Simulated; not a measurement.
# F6AgTi, a composed functional: a self-consistent calculation at fixed positions

Program: an electronic-structure code (development build), plane waves with its own PAW datasets. The cell is a known structure type with other elements put in, at an estimated volume. It was generated, and needn't be a real material.

## Input

Lengths are in Å, energies in eV and positions fractional. Keys for the starting density, mixing and convergence are left out.

```yaml
crystal:
  lattice:
    - [5.297427, 0.0, 0.0]
    - [-2.648714, 4.58771, 0.0]
    - [-2.648714, 1.529237, 4.674782]
  atoms:
    - { symbol: F, position: [0.385, 0.96, 0.21] }
    - { symbol: F, position: [0.04, 0.215, 0.21] }
    - { symbol: F, position: [0.785, 0.615, 0.21] }
    - { symbol: F, position: [0.615, 0.04, 0.79] }
    - { symbol: F, position: [0.96, 0.785, 0.79] }
    - { symbol: F, position: [0.215, 0.385, 0.79] }
    - { symbol: Ag, position: [0.0, 0.0, 0.0] }
    - { symbol: Ti, position: [0.5, 0.5, 0.5] }
kpoints:
  mp_grid: { grid: [4, 4, 4], shift: [0.0, 0.0, 0.5] }
magnetization:
  spin_polarized: false
scf:
  occupations: { method: fermi_dirac }
  lower_state_search: "off"
hamiltonian:
  pseudopotentials: { kind: paw }
  xc: { exchange: { slater: 0.52, rpbe: 0.48 }, correlation: vwn5 }
basis:
  ecutwfc: 420
```

## Result

- Free energy: -14871.0084 eV per cell, -1858.8760 eV per atom (its zero depends on the PAW datasets)
- Energy extrapolated to zero smearing: -14870.8676 eV per cell
- Valence electrons: 73
- k-points at the start of the run: 12
- Spin: not polarised

Electrons near each atom are the smooth valence density's integral over a sphere (radii in Å: F 0.96, Ag 1.40, Ti 1.40). The spheres may overlap, only waves up to 11 Å⁻¹ are summed, and the values aren't ionic charges.

| Atom | Electrons |
|---|---|
| F 1 | 6.71 |
| F 2 | 6.71 |
| F 3 | 6.71 |
| F 4 | 6.71 |
| F 5 | 6.71 |
| F 6 | 6.71 |
| Ag 7 | 19.60 |
| Ti 8 | 10.10 |

Long-wave Fourier components of the smooth valence density, as the integral over the cell of the density times exp(-iG·r), in electrons:

| h k l | d, Å | Re | Im |
|---|---|---|---|
| 0 0 1 | 4.675 | 15.9 | 0.00 |
| 0 1 0 | 4.360 | 11.8 | 0.00 |
| 1 0 0 | 4.360 | 11.8 | 0.00 |
| 1 -1 -1 | 4.360 | 11.8 | 0.00 |
| 0 1 1 | 3.839 | 23.0 | 0.00 |
| 1 -1 0 | 3.839 | 23.0 | 0.00 |
| 1 0 -1 | 3.839 | 23.0 | 0.00 |
| 0 1 -1 | 2.786 | 20.3 | 0.00 |
| 1 0 1 | 2.786 | 20.3 | 0.00 |
| 1 -1 -2 | 2.786 | 20.3 | 0.00 |
| 1 1 0 | 2.649 | 3.55 | 0.00 |
| 1 -2 -1 | 2.649 | 3.55 | 0.00 |
| 2 -1 -1 | 2.649 | 3.55 | 0.00 |
| 0 1 2 | 2.393 | 0.35 | 0.00 |

This state isn't known to be the ground state.
